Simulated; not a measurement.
# CaMg2As2, a composed functional: a self-consistent calculation at fixed positions

Program: an electronic-structure code (development build), plane waves with its own PAW datasets. The cell is strained, with displaced atoms. It was generated, and needn't be a real material.

## Input

Lengths are in Å, energies in eV and positions fractional. Keys for the starting density, mixing and convergence are left out.

```yaml
crystal:
  lattice:
    - [2.163032, 3.767628, -0.002126]
    - [-2.307209, 3.850869, 0.025361]
    - [-0.045158, 0.022039, 6.995294]
  atoms:
    - { symbol: Ca, position: [0.931943, 0.027197, 0.985218] }
    - { symbol: Mg, position: [0.332295, 0.321884, 0.625924] }
    - { symbol: Mg, position: [0.624617, 0.693859, 0.34867] }
    - { symbol: As, position: [0.400832, 0.311743, 0.243957] }
    - { symbol: As, position: [0.639972, 0.659766, 0.73063] }
kpoints:
  mp_grid: { grid: [3, 3, 2], shift: [0, 0, 0] }
magnetization:
  spin_polarized: false
scf:
  occupations: { method: fermi_dirac }
hamiltonian:
  pseudopotentials: { kind: paw }
  xc:
    exchange: hjs_pbesol
    correlation: pbesol
    exx: { coeff: 0.187, omega: 0.174 }
basis:
  ecutwfc: 420
```

## Result

The hybrid ran on the mesh above. Its free energy and density were then corrected to a 5×5×3 mesh, by adding the change that a PBEsol run showed between the two meshes.

- Free energy: -15279.8487 eV per cell, -3055.9697 eV per atom (its zero depends on the PAW datasets)
- Valence electrons: 60
- k-points at the start of the run: 10
- Spin: not polarised

Electrons near each atom are the smooth valence density's integral over a sphere (radii in Å: Ca 1.40, Mg 1.40, As 1.40). The spheres may overlap, only waves up to 11 Å⁻¹ are summed, and the values aren't ionic charges.

| Atom | Electrons |
|---|---|
| Ca 1 | 8.40 |
| Mg 2 | 9.00 |
| Mg 3 | 9.05 |
| As 4 | 14.26 |
| As 5 | 14.21 |

Long-wave Fourier components of the smooth valence density, as the integral over the cell of the density times exp(-iG·r), in electrons:

| h k l | d, Å | Re | Im |
|---|---|---|---|
| 0 0 1 | 6.995 | -4.28 | -0.24 |
| 0 1 0 | 3.918 | -10.3 | -1.85 |
| 1 1 0 | 3.807 | -7.52 | 1.30 |
| 1 0 0 | 3.792 | -20.2 | 3.68 |
| 0 0 2 | 3.497 | -18.3 | -2.78 |
| 0 1 1 | 3.439 | 1.51 | -3.30 |
| 0 1 -1 | 3.398 | 19.2 | -0.54 |
| 1 1 1 | 3.352 | 21.8 | 2.10 |
| 1 0 -1 | 3.344 | 17.6 | -1.41 |
| 1 1 -1 | 3.336 | -0.01 | 3.53 |
| 1 0 1 | 3.323 | 5.60 | 6.87 |
| 0 1 2 | 2.627 | 3.27 | 1.26 |
| 0 1 -2 | 2.591 | 24.1 | -4.86 |
| 1 1 2 | 2.583 | 19.8 | 5.51 |

This state isn't known to be the ground state.
